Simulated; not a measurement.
# K2Zn2As2, PBE: a self-consistent calculation at fixed positions

Program: an electronic-structure code (development build), plane waves with its own PAW datasets. The cell is strained, with displaced atoms. It was generated, and needn't be a real material.

## Input

Lengths are in Å, energies in eV and positions fractional. Keys for the starting density, mixing and convergence are left out.

```yaml
crystal:
  lattice:
    - [4.070228, -0.052212, 0.026062]
    - [-2.080331, 3.563855, 0.007113]
    - [0.063053, 0.056276, 9.768553]
  atoms:
    - { symbol: K, position: [0.950979, 0.004729, 0.030952] }
    - { symbol: K, position: [0.038029, 0.916882, 0.49679] }
    - { symbol: Zn, position: [0.370084, 0.699177, 0.726671] }
    - { symbol: Zn, position: [0.605744, 0.326885, 0.218268] }
    - { symbol: As, position: [0.278328, 0.602202, 0.271144] }
    - { symbol: As, position: [0.593245, 0.256311, 0.74457] }
kpoints:
  mp_grid: { grid: [5, 5, 2], shift: [0.0, 0.0, 0.5] }
magnetization:
  spin_polarized: false
scf:
  occupations: { method: fermi_dirac }
  lower_state_search: "off"
hamiltonian:
  pseudopotentials: { kind: paw }
  xc: pbe
basis:
  ecutwfc: 420
```

## Result

- Free energy: -19426.2842 eV per cell, -3237.7140 eV per atom (its zero depends on the PAW datasets)
- Energy extrapolated to zero smearing: -19426.2702 eV per cell
- Valence electrons: 72
- k-points at the start of the run: 25
- Spin: not polarised

Electrons near each atom are the smooth valence density's integral over a sphere (radii in Å: K 1.40, Zn 1.40, As 1.40). The spheres may overlap, only waves up to 11 Å⁻¹ are summed, and the values aren't ionic charges.

| Atom | Electrons |
|---|---|
| K 1 | 7.91 |
| K 2 | 7.91 |
| Zn 3 | 11.75 |
| Zn 4 | 11.54 |
| As 5 | 14.31 |
| As 6 | 14.47 |

Long-wave Fourier components of the smooth valence density, as the integral over the cell of the density times exp(-iG·r), in electrons:

| h k l | d, Å | Re | Im |
|---|---|---|---|
| 0 0 1 | 9.768 | -1.97 | -1.55 |
| 0 0 2 | 4.884 | -31.2 | -6.84 |
| 1 -1 0 | 3.567 | -7.25 | -2.59 |
| 0 1 0 | 3.537 | -5.70 | -1.23 |
| 1 0 0 | 3.489 | -13.5 | -5.44 |
| 1 -1 1 | 3.357 | 5.17 | -2.79 |
| 1 -1 -1 | 3.345 | -0.64 | 6.32 |
| 0 1 1 | 3.338 | 2.63 | 2.12 |
| 0 1 -1 | 3.313 | 0.15 | -14.5 |
| 1 0 1 | 3.303 | -4.61 | -1.18 |
| 1 0 -1 | 3.268 | 4.27 | 13.4 |
| 0 0 3 | 3.256 | 3.06 | -4.72 |
| 1 -1 2 | 2.888 | 19.1 | -2.14 |
| 0 1 2 | 2.881 | 19.7 | 4.19 |

This state isn't known to be the ground state.
